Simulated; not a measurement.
# Fe2Mn6, PBEsol: a self-consistent calculation at fixed positions

Program: an electronic-structure code (development build), plane waves with its own PAW datasets. The cell is a known structure type with other elements put in, at an estimated volume. It was generated, and needn't be a real material.

## Input

Lengths are in Å, energies in eV and positions fractional. Keys for the starting density, mixing and convergence are left out.

```yaml
crystal:
  lattice:
    - [4.7096709, 0.0, 0.0]
    - [0.0, 4.7096709, 0.0]
    - [0.0, 0.0, 4.7096709]
  atoms:
    - { symbol: Fe, position: [0.0, 0.0, 0.0], spin: 4, spin_axis: [0.59165, -0.06678, -0.80343] }
    - { symbol: Fe, position: [0.5, 0.5, 0.5], spin: 4, spin_axis: [0.5984, 0.29212, -0.74605] }
    - { symbol: Mn, position: [0.25, 0.0, 0.5], spin: 4.5, spin_axis: [0.41132, 0.89411, -0.17713] }
    - { symbol: Mn, position: [0.5, 0.75, 0.0], spin: 4.5, spin_axis: [-0.85899, -0.17437, -0.48138] }
    - { symbol: Mn, position: [0.75, 0.0, 0.5], spin: 4.5, spin_axis: [0.76936, -0.53155, 0.35431] }
    - { symbol: Mn, position: [0.5, 0.25, 0.0], spin: 4.5, spin_axis: [-0.18546, 0.60696, 0.77279] }
    - { symbol: Mn, position: [0.0, 0.5, 0.75], spin: 4.5, spin_axis: [0.08276, 0.36971, 0.92545] }
    - { symbol: Mn, position: [0.0, 0.5, 0.25], spin: 4.5, spin_axis: [0.24427, 0.05027, -0.9684] }
kpoints:
  mp_grid: { grid: [4, 4, 4], shift: [0.5, 0.5, 0.5] }
magnetization:
  noncollinear: true
  spin_orbit: false
scf:
  occupations: { method: fermi_dirac }
hamiltonian:
  pseudopotentials: { kind: paw }
  xc: pbesol
basis:
  ecutwfc: 420
```

## Result

- Free energy: -32108.3321 eV per cell, -4013.5415 eV per atom (its zero depends on the PAW datasets)
- Energy extrapolated to zero smearing: -32108.1562 eV per cell
- Valence electrons: 122
- k-points at the start of the run: 64
- Spin: spinor wavefunctions
- Total spin moment of the cell: about (2.0, -0.2, -0.6) μB

Electrons near each atom are the smooth valence density's integral over a sphere (radii in Å: Fe 1.40, Mn 1.40). The spheres may overlap, only waves up to 11 Å⁻¹ are summed, and the values aren't ionic charges. The spin moments are the program's own, under a smooth weight round each atom that overlaps its neighbours', so an atom can show some of a neighbour's spin and they needn't add up to the total.

| Atom | Electrons | Spin moment (x, y, z), μB |
|---|---|---|
| Fe 1 | 15.80 | 1.66, -0.20, -0.47 |
| Fe 2 | 15.80 | 1.66, -0.20, -0.47 |
| Mn 3 | 14.60 | -0.86, 2.10, -0.62 |
| Mn 4 | 14.60 | -1.41, -1.60, -0.99 |
| Mn 5 | 14.61 | 0.43, -2.11, 0.77 |
| Mn 6 | 14.61 | 0.99, 1.71, 1.15 |
| Mn 7 | 14.60 | -0.32, -0.17, 2.32 |
| Mn 8 | 14.61 | -0.13, 0.23, -2.28 |

Long-wave Fourier components of the smooth valence density, as its integral over the cell times exp(-iG·r), in electrons:

| h k l | d, Å | Re | Im |
|---|---|---|---|
| 0 1 1 | 3.330 | 2.15 | 0.00 |
| 0 1 -1 | 3.330 | 2.14 | -0.01 |
| 1 0 1 | 3.330 | 2.14 | -0.01 |
| 1 0 -1 | 3.330 | 2.15 | 0.00 |
| 1 1 0 | 3.330 | 2.14 | 0.01 |
| 1 -1 0 | 3.330 | 2.15 | 0.00 |
| 0 0 2 | 2.355 | 36.6 | 0.00 |
| 0 2 0 | 2.355 | 36.6 | 0.00 |
| 2 0 0 | 2.355 | 36.6 | 0.00 |
| 0 1 2 | 2.106 | 31.3 | 0.00 |
| 0 1 -2 | 2.106 | 31.3 | 0.00 |
| 0 2 1 | 2.106 | -31.3 | 0.00 |
| 0 2 -1 | 2.106 | -31.3 | 0.00 |
| 1 0 2 | 2.106 | -31.3 | 0.00 |

This state isn't known to be the ground state.
